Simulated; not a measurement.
# MoV, r2SCAN: a self-consistent calculation at fixed positions

Program: an electronic-structure code (development build), plane waves with its own PAW datasets. The cell is a known structure type with other elements put in, then strained and with its atoms displaced. It was generated, and needn't be a real material.

## Input

Lengths are in Å, energies in eV and positions fractional. Keys for the starting density, mixing and convergence are left out.

```yaml
crystal:
  lattice:
    - [2.734796, 0.016002, 0.033163]
    - [0.016002, 2.874238, -0.013683]
    - [0.044447, -0.018338, 3.793593]
  atoms:
    - { symbol: Mo, position: [0.529012, 0.52795, 0.497651] }
    - { symbol: V, position: [0.977235, 0.007652, 0.985728] }
kpoints:
  mp_grid: { grid: [7, 6, 5], shift: [0.0, 0.5, 0.5] }
magnetization:
  spin_polarized: false
scf:
  occupations: { method: fermi_dirac }
  lower_state_search: "off"
hamiltonian:
  pseudopotentials: { kind: paw }
  xc: r2scan
basis:
  ecutwfc: 500
```

## Result

- Free energy: -7884.0125 eV per cell, -3942.0063 eV per atom (its zero depends on the PAW datasets)
- Energy extrapolated to zero smearing: -7883.9627 eV per cell
- Valence electrons: 27
- k-points at the start of the run: 105
- Spin: not polarised

Electrons near each atom are the smooth valence density's integral over a sphere (radii in Å: Mo 1.40, V 1.40). The spheres may overlap, only waves up to 11 Å⁻¹ are summed, and the values aren't ionic charges.

| Atom | Electrons |
|---|---|
| Mo 1 | 12.86 |
| V 2 | 12.44 |

Long-wave Fourier components of the smooth valence density, as its integral over the cell times exp(-iG·r), in electrons:

| h k l | d, Å | Re | Im |
|---|---|---|---|
| 0 0 1 | 3.793 | 0.14 | 0.73 |
| 0 1 0 | 2.874 | 0.80 | 0.92 |
| 1 0 0 | 2.734 | 0.82 | 2.40 |
| 0 1 -1 | 2.301 | 11.9 | -1.94 |
| 0 1 1 | 2.280 | 11.8 | -0.59 |
| 1 0 1 | 2.244 | 11.4 | 0.60 |
| 1 0 -1 | 2.193 | 11.2 | -0.65 |
| 1 1 0 | 1.992 | 9.57 | -0.96 |
| 1 -1 0 | 1.970 | 9.61 | 1.03 |
| 0 0 2 | 1.896 | 9.04 | 1.05 |
| 1 1 1 | 1.772 | 1.59 | 2.00 |
| 1 -1 1 | 1.765 | 1.29 | 1.30 |
| 1 1 -1 | 1.756 | 1.70 | 1.21 |
| 1 -1 -1 | 1.731 | 1.47 | 0.54 |

This state isn't known to be the ground state.
